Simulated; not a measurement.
# Pd4Nd2Si4, r2SCAN +U: a self-consistent calculation at fixed positions

Program: an electronic-structure code (development build), plane waves with its own PAW datasets. The cell matches entry 1538950 of the Crystallography Open Database, at 0.962 times its volume per atom.

## Input

Lengths are in Å, energies in eV and positions fractional. Keys for the starting density, mixing and convergence are left out.

```yaml
crystal:
  lattice:
    - [0.0, 4.14892372, 0.0]
    - [2.07446186, -2.07446186, 4.88187063]
    - [-4.14892372, 0.0, 9.76374126]
  atoms:
    - { symbol: Pd, position: [0.125, 0.25, 0.625], spin: 1.0 }
    - { symbol: Pd, position: [0.625, 0.25, 0.125], spin: -1.0 }
    - { symbol: Pd, position: [0.375, 0.75, 0.875], spin: 1.0 }
    - { symbol: Pd, position: [0.875, 0.75, 0.375], spin: -1.0 }
    - { symbol: Nd, position: [0.0, 0.0, 0.0], spin: 3.0 }
    - { symbol: Nd, position: [0.5, 0.0, 0.5], spin: -3.0 }
    - { symbol: Si, position: [0.1875, 0.375, 0.1875], spin: 0.0 }
    - { symbol: Si, position: [0.6875, 0.375, 0.6875], spin: 0.0 }
    - { symbol: Si, position: [0.3125, 0.625, 0.3125], spin: 0.0 }
    - { symbol: Si, position: [0.8125, 0.625, 0.8125], spin: 0.0 }
kpoints:
  mp_grid: { grid: [5, 5, 3], shift: [0.0, 0.0, 0.5] }
magnetization:
  spin_polarized: true
scf:
  occupations: { method: fermi_dirac, width: 0.0341 }
hamiltonian:
  pseudopotentials: { kind: paw }
  xc: r2scan
  hubbard:
    projectors: all-electron-ortho-atomic
    sites:
      - { species: Nd, l: f, u_eff: 4.03 }
      - { species: Pd, l: d, u_eff: 1.82 }
basis:
  ecutwfc: 500
```

## Result

- Free energy: -45195.9873 eV per cell, -4519.5987 eV per atom (its zero depends on the PAW datasets)
- Energy extrapolated to zero smearing: -45195.9792 eV per cell
- Valence electrons: 116
- k-points at the start of the run: 38 (the crystal's symmetry wasn't imposed)
- Spin: collinear
- Total spin moment of the cell: about 0.0 μB

Electrons near each atom are the smooth valence density's integral over a sphere (radii in Å: Pd 1.40, Nd 1.40, Si 1.40). The spheres may overlap, only waves up to 11 Å⁻¹ are summed, and the values aren't ionic charges. The spin moments are the program's own, from other spheres that don't overlap.

| Atom | Electrons | Spin moment, μB |
|---|---|---|
| Pd 1 | 17.74 | 0.00 |
| Pd 2 | 17.74 | 0.00 |
| Pd 3 | 17.74 | 0.00 |
| Pd 4 | 17.74 | 0.00 |
| Nd 5 | 11.47 | 3.07 |
| Nd 6 | 11.47 | -3.07 |
| Si 7 | 3.78 | 0.00 |
| Si 8 | 3.78 | 0.00 |
| Si 9 | 3.78 | 0.00 |
| Si 10 | 3.78 | 0.00 |

Long-wave Fourier components of the smooth valence density, as its integral over the cell times exp(-iG·r), in electrons:

| h k l | d, Å | Re | Im |
|---|---|---|---|
| 0 1 2 | 4.882 | -40.3 | 0.00 |
| 0 0 2 | 3.818 | 11.6 | 0.00 |
| 0 1 0 | 3.818 | 11.6 | 0.00 |
| 1 0 1 | 3.818 | 11.5 | 0.00 |
| 1 -1 -1 | 3.818 | 11.5 | 0.00 |
| 1 0 -1 | 2.934 | -29.5 | 0.00 |
| 1 -1 1 | 2.934 | -29.5 | 0.00 |
| 0 1 4 | 2.561 | 11.9 | 0.00 |
| 0 2 2 | 2.561 | 11.9 | 0.00 |
| 1 1 3 | 2.561 | 11.9 | 0.00 |
| 1 -2 -3 | 2.561 | 11.9 | 0.00 |
| 1 0 3 | 2.515 | 49.7 | 0.00 |
| 1 1 1 | 2.515 | 49.7 | 0.00 |
| 1 -2 -1 | 2.515 | 49.7 | 0.00 |

This state isn't known to be the ground state. An open f shell has many self-consistent states, and a run often ends in a higher one.
